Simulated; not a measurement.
# Np2Sb2, PBE +U: a self-consistent calculation at fixed positions

Program: an electronic-structure code (development build), plane waves with its own PAW datasets. The cell is a known structure type with other elements put in, at an estimated volume. It was generated, and needn't be a real material.

## Input

Lengths are in Å, energies in eV and positions fractional. Keys for the starting density, mixing and convergence are left out.

```yaml
crystal:
  lattice:
    - [6.45380179, 3.22690089, 3.22690089]
    - [3.22690089, 6.45380179, 3.22690089]
    - [3.22690089, 3.22690089, 6.45380179]
  atoms:
    - { symbol: Np, position: [0.0, 0.0, 0.0], spin: 3.0 }
    - { symbol: Np, position: [0.5, 0.5, 0.5], spin: -3.0 }
    - { symbol: Sb, position: [0.25, 0.25, 0.25] }
    - { symbol: Sb, position: [0.75, 0.75, 0.75] }
kpoints:
  mp_grid: { grid: [5, 5, 5], shift: [0.0, 0.0, 0.0] }
magnetization:
  spin_polarized: true
scf:
  occupations: { method: fermi_dirac, width: 0.0174 }
hamiltonian:
  pseudopotentials: { kind: paw }
  xc: pbe
  hubbard:
    sites: [{ species: Np, l: f, u_eff: 6.79 }]
    projectors: all-electron-ortho-atomic
basis:
  ecutwfc: 420
```

## Result

- Free energy: -42097.9730 eV per cell, -10524.4932 eV per atom (its zero depends on the PAW datasets)
- Energy extrapolated to zero smearing: -42097.9726 eV per cell
- Valence electrons: 60
- k-points at the start of the run: 19
- Spin: collinear
- Total spin moment of the cell: about 0.0 μB

Electrons near each atom are the smooth valence density's integral over a sphere (radii in Å: Np 1.40, Sb 1.40). The spheres may overlap, only waves up to 11 Å⁻¹ are summed, and the values aren't ionic charges. The spin moments are the program's own, from other spheres that don't overlap.

| Atom | Electrons | Spin moment, μB |
|---|---|---|
| Np 1 | 11.97 | 3.92 |
| Np 2 | 11.97 | -3.92 |
| Sb 3 | 13.27 | 0.00 |
| Sb 4 | 13.27 | 0.00 |

Long-wave Fourier components of the smooth valence density, as the integral over the cell of the density times exp(-iG·r), in electrons:

| h k l | d, Å | Re | Im |
|---|---|---|---|
| 0 1 1 | 3.726 | -4.11 | 0.00 |
| 1 1 0 | 3.726 | -4.11 | 0.00 |
| 1 0 1 | 3.726 | -4.11 | 0.00 |
| 2 2 2 | 3.726 | -4.14 | 0.00 |
| 1 2 1 | 3.227 | 33.3 | 0.00 |
| 1 1 2 | 3.227 | 33.3 | 0.00 |
| 2 1 1 | 3.227 | 33.3 | 0.00 |
| 0 1 -1 | 2.282 | 21.8 | 0.00 |
| 1 0 -1 | 2.282 | 21.8 | 0.00 |
| 1 -1 0 | 2.282 | 21.8 | 0.00 |
| 2 3 3 | 2.282 | 21.8 | 0.00 |
| 3 3 2 | 2.282 | 21.8 | 0.00 |
| 3 2 3 | 2.282 | 21.8 | 0.00 |
| 0 2 0 | 1.946 | -5.53 | 0.00 |

This state isn't known to be the ground state. An open f shell has many self-consistent states, and a run often ends in a higher one.
